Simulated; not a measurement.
# Os4Pd4Si4, a composed functional: a self-consistent calculation at fixed positions

Program: an electronic-structure code (development build), plane waves with its own PAW datasets. The cell is a known structure type with other elements put in, at an estimated volume. It was generated, and needn't be a real material.

## Input

Lengths are in Å, energies in eV and positions fractional. Keys for the starting density, mixing and convergence are left out.

```yaml
crystal:
  lattice:
    - [6.044242, 0.0, 0.0]
    - [0.0, 3.833871, 0.0]
    - [0.0, 0.0, 7.118266]
  atoms:
    - { symbol: Os, position: [0.0068, 0.25, 0.1806] }
    - { symbol: Os, position: [0.4932, 0.75, 0.6806] }
    - { symbol: Os, position: [0.5068, 0.25, 0.3194] }
    - { symbol: Os, position: [0.9932, 0.75, 0.8194] }
    - { symbol: Pd, position: [0.1372, 0.25, 0.5526] }
    - { symbol: Pd, position: [0.3628, 0.75, 0.0526] }
    - { symbol: Pd, position: [0.6372, 0.25, 0.9474] }
    - { symbol: Pd, position: [0.8628, 0.75, 0.4474] }
    - { symbol: Si, position: [0.7493, 0.25, 0.6181] }
    - { symbol: Si, position: [0.7507, 0.75, 0.1181] }
    - { symbol: Si, position: [0.2493, 0.25, 0.8819] }
    - { symbol: Si, position: [0.2507, 0.75, 0.3819] }
kpoints:
  mp_grid: { grid: [3, 5, 3], shift: [0.0, 0.0, 0.5] }
magnetization:
  spin_polarized: false
scf:
  occupations: { method: gaussian, width: 0.0315 }
  lower_state_search: "off"
hamiltonian:
  pseudopotentials: { kind: paw }
  xc: { exchange: r2scan, correlation: pbesol }
basis:
  ecutwfc: 500
```

## Result

- Free energy: -76182.6904 eV per cell, -6348.5575 eV per atom (its zero depends on the PAW datasets)
- Energy extrapolated to zero smearing: -76182.6867 eV per cell
- Valence electrons: 152
- k-points at the start of the run: 12
- Spin: not polarised

Electrons near each atom are the smooth valence density's integral over a sphere (radii in Å: Os 1.40, Pd 1.40, Si 1.40). The spheres may overlap, only waves up to 11 Å⁻¹ are summed, and the values aren't ionic charges.

| Atom | Electrons |
|---|---|
| Os 1 | 14.85 |
| Os 2 | 14.85 |
| Os 3 | 14.85 |
| Os 4 | 14.85 |
| Pd 5 | 17.90 |
| Pd 6 | 17.90 |
| Pd 7 | 17.90 |
| Pd 8 | 17.90 |
| Si 9 | 4.12 |
| Si 10 | 4.12 |
| Si 11 | 4.12 |
| Si 12 | 4.12 |

Long-wave Fourier components of the smooth valence density, as its integral over the cell times exp(-iG·r), in electrons:

| h k l | d, Å | Re | Im |
|---|---|---|---|
| 1 0 1 | 4.607 | -15.4 | 0.00 |
| 1 0 -1 | 4.607 | -15.4 | 0.00 |
| 0 0 2 | 3.559 | 14.7 | 0.00 |
| 0 1 1 | 3.375 | -16.5 | 0.00 |
| 0 1 -1 | 3.375 | 16.5 | 0.00 |
| 1 0 2 | 3.067 | -18.8 | 0.00 |
| 1 0 -2 | 3.067 | 18.8 | 0.00 |
| 2 0 0 | 3.022 | 25.2 | 0.00 |
| 1 1 1 | 2.947 | 29.4 | 0.00 |
| 1 1 -1 | 2.947 | 29.4 | 0.00 |
| 1 -1 1 | 2.947 | -29.4 | 0.00 |
| 1 -1 -1 | 2.947 | -29.4 | 0.00 |
| 2 0 1 | 2.782 | 11.7 | 0.00 |
| 2 0 -1 | 2.782 | -11.7 | 0.00 |

This state isn't known to be the ground state.
